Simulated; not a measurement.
# Pd5Sr, r2SCAN0: a self-consistent calculation at fixed positions

Program: an electronic-structure code (development build), plane waves with its own PAW datasets. The cell matches entry 1523822 of the Crystallography Open Database, at 0.984 times its volume per atom.

## Input

Lengths are in Å, energies in eV and positions fractional. Keys for the starting density, mixing and convergence are left out.

```yaml
crystal:
  lattice:
    - [2.690563, 4.660188, 0.0]
    - [-2.690563, 4.660188, 0.0]
    - [0.0, 0.0, 4.391619]
  atoms:
    - { symbol: Pd, position: [0.3333, 0.3334, 0.0] }
    - { symbol: Pd, position: [0.6666, 0.6667, 0.0] }
    - { symbol: Pd, position: [0.5, 0.5, 0.5] }
    - { symbol: Pd, position: [0.5, 0.0, 0.5] }
    - { symbol: Pd, position: [0.0, 0.5, 0.5] }
    - { symbol: Sr, position: [0.0, 0.0, 0.0] }
kpoints:
  mp_grid: { grid: [2, 2, 3], shift: [0, 0, 0] }
magnetization:
  spin_polarized: false
scf:
  occupations: { method: fermi_dirac, width: 0.0144 }
hamiltonian:
  pseudopotentials: { kind: paw }
  xc: r2scan0
basis:
  ecutwfc: 500
```

## Result

The hybrid ran on the mesh above. Its free energy and density were then corrected to a 4×4×4 mesh, by adding the change that an r2SCAN run showed between the two meshes.

- Free energy: -38479.9199 eV per cell, -6413.3200 eV per atom (its zero depends on the PAW datasets)
- Valence electrons: 100
- k-points at the start of the run: 6
- Spin: not polarised

Electrons near each atom are the smooth valence density's integral over a sphere (radii in Å: Pd 1.40, Sr 1.40). The spheres may overlap, only waves up to 11 Å⁻¹ are summed, and the values aren't ionic charges.

| Atom | Electrons |
|---|---|
| Pd 1 | 17.41 |
| Pd 2 | 17.41 |
| Pd 3 | 17.41 |
| Pd 4 | 17.42 |
| Pd 5 | 17.42 |
| Sr 6 | 8.04 |

Long-wave Fourier components of the smooth valence density, as its integral over the cell times exp(-iG·r), in electrons:

| h k l | d, Å | Re | Im |
|---|---|---|---|
| 0 1 0 | 4.660 | -23.0 | 0.00 |
| 1 0 0 | 4.660 | -23.0 | 0.00 |
| 1 1 0 | 4.660 | -23.0 | 0.00 |
| 0 0 1 | 4.392 | -7.93 | 0.00 |
| 0 1 1 | 3.196 | 4.90 | 0.00 |
| 0 1 -1 | 3.196 | 4.90 | 0.00 |
| 1 0 1 | 3.196 | 4.90 | 0.00 |
| 1 0 -1 | 3.196 | 4.90 | 0.00 |
| 1 1 1 | 3.196 | 4.94 | 0.00 |
| 1 1 -1 | 3.196 | 4.94 | 0.00 |
| 1 -1 0 | 2.691 | 14.5 | 0.01 |
| 1 2 0 | 2.691 | 14.5 | -0.01 |
| 2 1 0 | 2.691 | 14.5 | 0.01 |
| 0 2 0 | 2.330 | 21.4 | 0.01 |

This state isn't known to be the ground state.
